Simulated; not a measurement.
# Ni2F4, r2SCAN: a self-consistent calculation at fixed positions

Program: an electronic-structure code (development build), plane waves with its own PAW datasets. The cell is strained, with displaced atoms. It was generated, and needn't be a real material.

## Input

Lengths are in Å, energies in eV and positions fractional. Keys for the starting density, mixing and convergence are left out.

```yaml
crystal:
  lattice:
    - [4.589681, 0.035046, 0.045566]
    - [0.035046, 4.509787, 0.019774]
    - [0.030218, 0.013114, 3.212483]
  atoms:
    - { symbol: Ni, position: [0.001595, 0.024321, 0.014606], spin: 2.0 }
    - { symbol: Ni, position: [0.517709, 0.499708, 0.528411], spin: -2.0 }
    - { symbol: F, position: [0.337673, 0.312451, 0.981885] }
    - { symbol: F, position: [0.173694, 0.803538, 0.497282] }
    - { symbol: F, position: [0.680658, 0.691474, 0.98621] }
    - { symbol: F, position: [0.815547, 0.201237, 0.50139] }
kpoints:
  mp_grid: { grid: [4, 4, 6], shift: [0.5, 0.0, 0.0] }
magnetization:
  spin_polarized: true
  magnetic_field: -2.08
scf:
  occupations: { method: cold, width: 0.0654 }
hamiltonian:
  pseudopotentials: { kind: paw }
  xc: r2scan
basis:
  ecutwfc: 500
```

## Result

- Free energy: -14931.0540 eV per cell, -2488.5090 eV per atom (its zero depends on the PAW datasets)
- Energy extrapolated to zero smearing: -14931.0540 eV per cell
- Valence electrons: 64
- k-points at the start of the run: 48
- Spin: collinear
- Total spin moment of the cell: about 0.0 μB

Electrons near each atom are the smooth valence density's integral over a sphere (radii in Å: Ni 1.38, F 0.96). The spheres may overlap, only waves up to 11 Å⁻¹ are summed, and the values aren't ionic charges. The spin moments are the program's own, from other spheres that don't overlap.

| Atom | Electrons | Spin moment, μB |
|---|---|---|
| Ni 1 | 17.43 | 1.70 |
| Ni 2 | 17.85 | -1.67 |
| F 3 | 6.78 | -0.03 |
| F 4 | 6.76 | 0.04 |
| F 5 | 6.78 | -0.04 |
| F 6 | 6.80 | 0.03 |

Long-wave Fourier components of the smooth valence density, as its integral over the cell times exp(-iG·r), in electrons:

| h k l | d, Å | Re | Im |
|---|---|---|---|
| 1 0 0 | 4.589 | -0.46 | 2.07 |
| 0 1 0 | 4.509 | -0.90 | -2.34 |
| 1 1 0 | 3.241 | 31.4 | -3.03 |
| 0 0 1 | 3.212 | 0.10 | 2.29 |
| 1 -1 0 | 3.192 | 30.3 | -0.52 |
| 1 0 1 | 2.655 | 15.5 | -5.29 |
| 0 1 1 | 2.626 | 17.9 | -5.55 |
| 1 0 -1 | 2.608 | 15.9 | 2.52 |
| 0 1 -1 | 2.606 | 17.7 | 1.99 |
| 1 1 1 | 2.304 | -15.0 | -0.04 |
| 2 0 0 | 2.294 | 12.2 | -2.61 |
| 1 -1 1 | 2.273 | 15.9 | 4.78 |
| 1 1 -1 | 2.260 | -14.6 | -0.76 |
| 1 -1 -1 | 2.256 | 15.1 | 0.91 |

This state isn't known to be the ground state.
